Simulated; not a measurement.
# NaBa2ReO6, B3LYP: a self-consistent calculation at fixed positions

Program: an electronic-structure code (development build), plane waves with its own PAW datasets. The cell is strained, with displaced atoms. It was generated, and needn't be a real material.

## Input

Lengths are in Å, energies in eV and positions fractional. Keys for the starting density, mixing and convergence are left out.

```yaml
crystal:
  lattice:
    - [-0.096869, 4.123605, 4.177042]
    - [4.167636, -0.084643, 4.164816]
    - [4.017219, 3.960962, 0.065774]
  atoms:
    - { symbol: Na, position: [0.507418, 0.507272, 0.474018] }
    - { symbol: Ba, position: [0.199793, 0.255686, 0.28791] }
    - { symbol: Ba, position: [0.796154, 0.719948, 0.759791] }
    - { symbol: Re, position: [0.005089, 0.959515, 0.032989] }
    - { symbol: O, position: [0.773372, 0.241821, 0.199205] }
    - { symbol: O, position: [0.225259, 0.744102, 0.253222] }
    - { symbol: O, position: [0.254346, 0.803188, 0.798066] }
    - { symbol: O, position: [0.745174, 0.225943, 0.791578] }
    - { symbol: O, position: [0.251646, 0.177387, 0.804387] }
    - { symbol: O, position: [0.768775, 0.776147, 0.224536] }
kpoints:
  mp_grid: { grid: [2, 2, 2], shift: [0, 0, 0] }
magnetization:
  spin_polarized: false
scf:
  occupations: { method: fermi_dirac }
hamiltonian:
  pseudopotentials: { kind: paw }
  xc: b3lyp
basis:
  ecutwfc: 420
```

## Result

The hybrid ran on the mesh above. Its free energy and density were then corrected to a 4×4×4 mesh, by adding the change that a BLYP run showed between the two meshes.

- Free energy: -27723.6981 eV per cell, -2772.3698 eV per atom (its zero depends on the PAW datasets)
- Valence electrons: 80
- k-points at the start of the run: 8
- Spin: not polarised

Electrons near each atom are the smooth valence density's integral over a sphere (radii in Å: Na 1.40, Ba 1.40, Re 1.40, O 0.95). The spheres may overlap, only waves up to 11 Å⁻¹ are summed, and the values aren't ionic charges.

| Atom | Electrons |
|---|---|
| Na 1 | 8.71 |
| Ba 2 | 7.37 |
| Ba 3 | 7.38 |
| Re 4 | 15.77 |
| O 5 | 5.76 |
| O 6 | 5.86 |
| O 7 | 5.96 |
| O 8 | 5.69 |
| O 9 | 5.76 |
| O 10 | 5.89 |

Long-wave Fourier components of the smooth valence density, as its integral over the cell times exp(-iG·r), in electrons:

| h k l | d, Å | Re | Im |
|---|---|---|---|
| 1 0 0 | 4.862 | 9.10 | 0.13 |
| 0 1 0 | 4.842 | 7.70 | 2.95 |
| 1 1 1 | 4.711 | 9.21 | -1.38 |
| 0 0 1 | 4.611 | 9.33 | -3.60 |
| 1 1 0 | 4.137 | 17.6 | -0.56 |
| 0 1 1 | 4.135 | 19.1 | 3.44 |
| 1 0 1 | 4.079 | 16.9 | -2.03 |
| 1 -1 0 | 2.995 | 11.3 | -4.97 |
| 1 2 1 | 2.945 | 14.7 | 5.04 |
| 2 1 1 | 2.933 | 10.7 | -3.38 |
| 1 0 -1 | 2.905 | 11.8 | 3.55 |
| 0 1 -1 | 2.877 | 12.2 | -1.73 |
| 1 1 2 | 2.820 | 13.5 | 0.09 |
| 0 2 1 | 2.538 | -0.69 | 3.55 |

This state isn't known to be the ground state.
